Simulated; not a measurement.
# O8Se2Ir2, RPBE: a self-consistent calculation at fixed positions

Program: an electronic-structure code (development build), plane waves with its own PAW datasets. The cell is a known structure type with other elements put in, at an estimated volume. It was generated, and needn't be a real material.

## Input

Lengths are in Å, energies in eV and positions fractional. Keys for the starting density, mixing and convergence are left out.

```yaml
crystal:
  lattice:
    - [2.768436, 4.145484, 0.0]
    - [2.768436, -4.145484, 0.0]
    - [0.0, 0.0, -6.504748]
  atoms:
    - { symbol: O, position: [0.718, 0.772, 0.75] }
    - { symbol: O, position: [0.282, 0.228, 0.25] }
    - { symbol: O, position: [0.772, 0.718, 0.25] }
    - { symbol: O, position: [0.228, 0.282, 0.75] }
    - { symbol: O, position: [0.243, 0.757, 0.978] }
    - { symbol: O, position: [0.757, 0.243, 0.478] }
    - { symbol: O, position: [0.757, 0.243, 0.022] }
    - { symbol: O, position: [0.243, 0.757, 0.522] }
    - { symbol: Se, position: [0.354, 0.646, 0.75] }
    - { symbol: Se, position: [0.646, 0.354, 0.25] }
    - { symbol: Ir, position: [0.0, 0.0, 0.0] }
    - { symbol: Ir, position: [0.0, 0.0, 0.5] }
kpoints:
  mp_grid: { grid: [4, 4, 3], shift: [0.5, 0.5, 0.0] }
magnetization:
  spin_polarized: false
scf:
  occupations: { method: fermi_dirac }
  lower_state_search: "off"
hamiltonian:
  pseudopotentials: { kind: paw }
  xc: rpbe
basis:
  ecutwfc: 420
```

## Result

- Free energy: -39383.2977 eV per cell, -3281.9415 eV per atom (its zero depends on the PAW datasets)
- Energy extrapolated to zero smearing: -39383.2221 eV per cell
- Valence electrons: 114
- k-points at the start of the run: 12
- Spin: not polarised

Electrons near each atom are the smooth valence density's integral over a sphere (radii in Å: O 0.95, Se 1.40, Ir 1.40). The spheres may overlap, only waves up to 11 Å⁻¹ are summed, and the values aren't ionic charges.

| Atom | Electrons |
|---|---|
| O 1 | 5.80 |
| O 2 | 5.80 |
| O 3 | 5.80 |
| O 4 | 5.80 |
| O 5 | 5.72 |
| O 6 | 5.72 |
| O 7 | 5.72 |
| O 8 | 5.72 |
| Se 9 | 17.38 |
| Se 10 | 17.38 |
| Ir 11 | 16.01 |
| Ir 12 | 16.01 |

Long-wave Fourier components of the smooth valence density, as its integral over the cell times exp(-iG·r), in electrons:

| h k l | d, Å | Re | Im |
|---|---|---|---|
| 0 1 0 | 4.604 | 10.9 | 0.00 |
| 1 0 0 | 4.604 | 10.9 | 0.00 |
| 1 -1 0 | 4.146 | 17.1 | 0.00 |
| 0 1 1 | 3.758 | -21.7 | 0.00 |
| 0 1 -1 | 3.758 | 21.7 | 0.00 |
| 1 0 1 | 3.758 | 21.7 | 0.00 |
| 1 0 -1 | 3.758 | -21.7 | 0.00 |
| 1 -1 1 | 3.496 | -28.2 | 0.00 |
| 1 -1 -1 | 3.496 | 28.2 | 0.00 |
| 0 0 2 | 3.252 | -1.39 | 0.00 |
| 1 1 0 | 2.768 | 38.1 | 0.00 |
| 0 1 2 | 2.656 | 30.6 | 0.00 |
| 0 1 -2 | 2.656 | 30.6 | 0.00 |
| 1 0 2 | 2.656 | 30.6 | 0.00 |

This state isn't known to be the ground state.
